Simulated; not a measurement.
# S4Ni6Bi4, PBE: a self-consistent calculation at fixed positions

Program: an electronic-structure code (development build), plane waves with its own PAW datasets. The cell is a known structure type with other elements put in, at an estimated volume. It was generated, and needn't be a real material.

## Input

Lengths are in Å, energies in eV and positions fractional. Keys for the starting density, mixing and convergence are left out.

```yaml
crystal:
  lattice:
    - [5.439496, 3.968157, 0.0]
    - [5.439496, -3.968157, 0.0]
    - [-0.061112, -3.968157, -5.719389]
  atoms:
    - { symbol: S, position: [0.4998, 0.7435, 0.1901] }
    - { symbol: S, position: [0.0664, 0.6903, 0.8099] }
    - { symbol: S, position: [0.5002, 0.2565, 0.8099] }
    - { symbol: S, position: [0.9336, 0.3097, 0.1901] }
    - { symbol: Ni, position: [0.0, 0.0, 0.5] }
    - { symbol: Ni, position: [0.5, 0.5, 0.5] }
    - { symbol: Bi, position: [0.5157, 0.2177, 0.298] }
    - { symbol: Bi, position: [0.4843, 0.7823, 0.702] }
    - { symbol: Ni, position: [0.2276, 0.018, 0.2096] }
    - { symbol: Ni, position: [0.7724, 0.982, 0.7904] }
    - { symbol: Bi, position: [0.994, 0.2509, 0.7431] }
    - { symbol: Bi, position: [0.006, 0.7491, 0.2569] }
    - { symbol: Ni, position: [0.7737, 0.7263, 0.5] }
    - { symbol: Ni, position: [0.2263, 0.2737, 0.5] }
kpoints:
  mp_grid: { grid: [3, 3, 3], shift: [0.5, 0.5, 0.0] }
magnetization:
  spin_polarized: false
scf:
  occupations: { method: fermi_dirac }
  lower_state_search: "off"
hamiltonian:
  pseudopotentials: { kind: paw }
  xc: pbe
basis:
  ecutwfc: 420
```

## Result

- Free energy: -88236.4975 eV per cell, -6302.6070 eV per atom (its zero depends on the PAW datasets)
- Energy extrapolated to zero smearing: -88236.4244 eV per cell
- Valence electrons: 192
- k-points at the start of the run: 10
- Spin: not polarised

Electrons near each atom are the smooth valence density's integral over a sphere (radii in Å: S 1.32, Ni 1.38, Bi 1.40). The spheres may overlap, only waves up to 11 Å⁻¹ are summed, and the values aren't ionic charges.

| Atom | Electrons |
|---|---|
| S 1 | 5.41 |
| S 2 | 5.41 |
| S 3 | 5.41 |
| S 4 | 5.41 |
| Ni 5 | 17.91 |
| Ni 6 | 17.91 |
| Bi 7 | 12.86 |
| Bi 8 | 12.86 |
| Ni 9 | 17.89 |
| Ni 10 | 17.89 |
| Bi 11 | 12.90 |
| Bi 12 | 12.90 |
| Ni 13 | 17.93 |
| Ni 14 | 17.93 |

Long-wave Fourier components of the smooth valence density, as its integral over the cell times exp(-iG·r), in electrons:

| h k l | d, Å | Re | Im |
|---|---|---|---|
| 0 0 1 | 5.719 | -59.0 | 0.00 |
| 0 1 0 | 5.608 | 28.7 | 0.00 |
| 1 0 -1 | 5.608 | 28.7 | 0.00 |
| 0 1 1 | 5.578 | 8.81 | 0.00 |
| 1 0 0 | 5.578 | 8.81 | 0.00 |
| 1 1 0 | 5.439 | -0.04 | 0.00 |
| 1 -1 -1 | 3.968 | -2.46 | 0.00 |
| 1 1 -1 | 3.963 | 5.10 | 0.00 |
| 1 1 1 | 3.921 | -3.13 | 0.00 |
| 0 1 -1 | 3.286 | 11.1 | 0.00 |
| 1 0 -2 | 3.286 | 11.1 | 0.00 |
| 0 1 2 | 3.268 | -23.0 | 0.00 |
| 1 0 1 | 3.268 | -23.0 | 0.00 |
| 1 -1 -2 | 3.260 | 52.6 | 0.00 |

This state isn't known to be the ground state.
